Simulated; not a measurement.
# SrFeO2, PBE: a self-consistent calculation at fixed positions

Program: an electronic-structure code (development build), plane waves with its own PAW datasets. The cell is disordered. It was generated, and needn't be a real material.

## Input

Lengths are in Å, energies in eV and positions fractional. Keys for the starting density, mixing and convergence are left out.

```yaml
crystal:
  lattice:
    - [4.160783, -0.506504, -0.647233]
    - [-0.107672, 4.258794, -0.912251]
    - [0.499677, 0.309985, 3.354053]
  atoms:
    - { symbol: Sr, position: [0.409017, 0.652288, 0.624649] }
    - { symbol: Fe, position: [0.057993, 0.162586, 0.052379] }
    - { symbol: O, position: [0.561213, 0.2012, 0.97111] }
    - { symbol: O, position: [0.911726, 0.702938, 0.198354] }
kpoints:
  mp_grid: { grid: [4, 4, 5], shift: [0.0, 0.5, 0.0] }
magnetization:
  spin_polarized: false
scf:
  occupations: { method: fermi_dirac }
  lower_state_search: "off"
hamiltonian:
  pseudopotentials: { kind: paw }
  xc: pbe
basis:
  ecutwfc: 420
```

## Result

- Free energy: -9158.4539 eV per cell, -2289.6135 eV per atom (its zero depends on the PAW datasets)
- Energy extrapolated to zero smearing: -9158.3266 eV per cell
- Valence electrons: 38
- k-points at the start of the run: 40
- Spin: not polarised

Electrons near each atom are the smooth valence density's integral over a sphere (radii in Å: Sr 1.40, Fe 1.40, O 0.95). The spheres may overlap, only waves up to 11 Å⁻¹ are summed, and the values aren't ionic charges.

| Atom | Electrons |
|---|---|
| Sr 1 | 8.11 |
| Fe 2 | 15.24 |
| O 3 | 5.52 |
| O 4 | 5.48 |

Long-wave Fourier components of the smooth valence density, as its integral over the cell times exp(-iG·r), in electrons:

| h k l | d, Å | Re | Im |
|---|---|---|---|
| 0 1 0 | 4.298 | 3.24 | -5.97 |
| 1 0 0 | 4.214 | 6.53 | -3.43 |
| 0 0 1 | 3.379 | 13.8 | -3.81 |
| 1 -1 0 | 3.193 | 7.77 | 4.01 |
| 1 1 0 | 2.853 | 3.13 | -5.30 |
| 0 1 -1 | 2.831 | 8.97 | -11.9 |
| 1 0 -1 | 2.676 | 7.04 | 9.77 |
| 1 0 1 | 2.597 | 10.8 | -9.22 |
| 0 1 1 | 2.510 | 6.56 | -14.6 |
| 1 -1 1 | 2.404 | 1.98 | -4.45 |
| 1 1 -1 | 2.300 | -0.39 | -7.93 |
| 1 -1 -1 | 2.245 | 7.98 | 3.11 |
| 0 2 0 | 2.149 | -10.4 | -14.3 |
| 2 0 0 | 2.107 | 11.4 | -3.01 |

This state isn't known to be the ground state.
